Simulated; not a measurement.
# F6KYCs2, Hartree-Fock: a self-consistent calculation at fixed positions

Program: an electronic-structure code (development build), plane waves with its own PAW datasets. The cell is strained, with displaced atoms. It was generated, and needn't be a real material.

## Input

Lengths are in Å, energies in eV and positions fractional. Keys for the starting density, mixing and convergence are left out.

```yaml
crystal:
  lattice:
    - [0.024561, 4.595237, 4.540001]
    - [4.635087, -0.029964, 4.594526]
    - [4.516888, 4.531563, 0.088235]
  atoms:
    - { symbol: F, position: [0.776826, 0.223873, 0.221048] }
    - { symbol: F, position: [0.224003, 0.778809, 0.221753] }
    - { symbol: F, position: [0.22654, 0.773225, 0.767239] }
    - { symbol: F, position: [0.777147, 0.225719, 0.779734] }
    - { symbol: F, position: [0.233456, 0.226628, 0.774127] }
    - { symbol: F, position: [0.776296, 0.771624, 0.225776] }
    - { symbol: K, position: [0.500408, 0.492468, 0.502552] }
    - { symbol: "Y", position: [0.003033, 0.000997, 0.992644] }
    - { symbol: Cs, position: [0.25086, 0.252141, 0.246228] }
    - { symbol: Cs, position: [0.750461, 0.747378, 0.755307] }
kpoints:
  mp_grid: { grid: [2, 2, 2], shift: [0, 0, 0] }
magnetization:
  spin_polarized: false
scf:
  occupations: { method: methfessel_paxton, width: 0.0422 }
hamiltonian:
  pseudopotentials: { kind: paw }
  xc: hf
basis:
  ecutwfc: 420
```

## Result

The hybrid ran on the mesh above. Its free energy and density were then corrected to a 4×4×4 mesh, by adding the change that a PBE run showed between the two meshes.

- Free energy: -21354.0118 eV per cell, -2135.4012 eV per atom (its zero depends on the PAW datasets)
- Valence electrons: 80
- k-points at the start of the run: 8
- Spin: not polarised

Electrons near each atom are the smooth valence density's integral over a sphere (radii in Å: F 0.96, K 1.40, Y 1.40, Cs 1.40). The spheres may overlap, only waves up to 11 Å⁻¹ are summed, and the values aren't ionic charges.

| Atom | Electrons |
|---|---|
| F 1 | 6.88 |
| F 2 | 6.88 |
| F 3 | 6.88 |
| F 4 | 6.89 |
| F 5 | 6.88 |
| F 6 | 6.88 |
| K 7 | 7.92 |
| Y 8 | 9.43 |
| Cs 9 | 6.68 |
| Cs 10 | 6.68 |

Long-wave Fourier components of the smooth valence density, as its integral over the cell times exp(-iG·r), in electrons:

| h k l | d, Å | Re | Im |
|---|---|---|---|
| 0 1 0 | 5.337 | 6.89 | -0.37 |
| 1 1 1 | 5.291 | 6.69 | -0.08 |
| 1 0 0 | 5.252 | 6.96 | -0.22 |
| 0 0 1 | 5.155 | 7.52 | 0.51 |
| 1 0 1 | 4.578 | 17.3 | 0.22 |
| 0 1 1 | 4.561 | 17.1 | -0.21 |
| 1 1 0 | 4.521 | 17.0 | 0.20 |
| 1 -1 0 | 3.265 | 7.61 | -0.71 |
| 1 2 1 | 3.263 | 7.30 | -0.26 |
| 2 1 1 | 3.229 | 7.34 | 1.28 |
| 0 1 -1 | 3.204 | 7.28 | -0.19 |
| 1 1 2 | 3.198 | 7.33 | -0.44 |
| 1 0 -1 | 3.162 | 6.89 | 0.59 |
| 0 2 1 | 2.787 | -1.57 | -0.51 |

This state isn't known to be the ground state.
